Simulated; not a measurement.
# NaO2Ir, PBE0: a self-consistent calculation at fixed positions

Program: an electronic-structure code (development build), plane waves with its own PAW datasets. The cell is a known structure type with other elements put in, then strained and with its atoms displaced. It was generated, and needn't be a real material.

## Input

Lengths are in Å, energies in eV and positions fractional. Keys for the starting density, mixing and convergence are left out.

```yaml
crystal:
  lattice:
    - [3.058225, -0.014417, -0.005813]
    - [-1.541598, 2.742776, 0.03002]
    - [-0.001391, -1.771388, 5.22955]
  atoms:
    - { symbol: Na, position: [0.042242, 0.97251, 0.016041] }
    - { symbol: O, position: [0.276767, 0.506307, 0.664038] }
    - { symbol: O, position: [0.800154, 0.473181, 0.269853] }
    - { symbol: Ir, position: [0.514931, 0.939521, 0.477811], spin: 1.0 }
kpoints:
  mp_grid: { grid: [4, 4, 2], shift: [0, 0, 0] }
magnetization:
  spin_polarized: true
scf:
  occupations: { method: fermi_dirac }
hamiltonian:
  pseudopotentials: { kind: paw }
  xc: pbe0
basis:
  ecutwfc: 420
```

## Result

The hybrid ran on the mesh above. Its free energy and density were then corrected to a 7×7×4 mesh, by adding the change that a PBE run showed between the two meshes.

- Free energy: -14553.5554 eV per cell, -3638.3889 eV per atom (its zero depends on the PAW datasets)
- Valence electrons: 38
- k-points at the start of the run: 20
- Spin: collinear, with every site's spin moment under 0.01 μB

Electrons near each atom are the smooth valence density's integral over a sphere (radii in Å: Na 1.40, O 0.95, Ir 1.40). The spheres may overlap, only waves up to 11 Å⁻¹ are summed, and the values aren't ionic charges.

| Atom | Electrons |
|---|---|
| Na 1 | 8.55 |
| O 2 | 5.85 |
| O 3 | 5.77 |
| Ir 4 | 16.56 |

Long-wave Fourier components of the smooth valence density, as its integral over the cell times exp(-iG·r), in electrons:

| h k l | d, Å | Re | Im |
|---|---|---|---|
| 0 0 1 | 5.247 | -9.47 | -3.50 |
| 0 1 -1 | 2.686 | 0.95 | -0.84 |
| 1 -1 0 | 2.647 | -3.43 | 1.71 |
| 1 0 0 | 2.624 | -1.95 | -0.96 |
| 0 0 2 | 2.623 | 8.40 | -1.52 |
| 0 1 0 | 2.600 | 6.09 | 3.75 |
| 1 -1 1 | 2.527 | 6.19 | -5.20 |
| 1 0 -1 | 2.514 | 7.20 | 0.40 |
| 1 -1 -1 | 2.228 | 17.0 | -9.23 |
| 0 1 -2 | 2.225 | 16.9 | 1.03 |
| 1 0 1 | 2.210 | 18.4 | -1.94 |
| 0 1 1 | 2.085 | 1.36 | -2.36 |
| 1 -1 2 | 2.028 | 3.04 | -1.58 |
| 1 0 -2 | 2.025 | 2.53 | -0.24 |

This state isn't known to be the ground state.
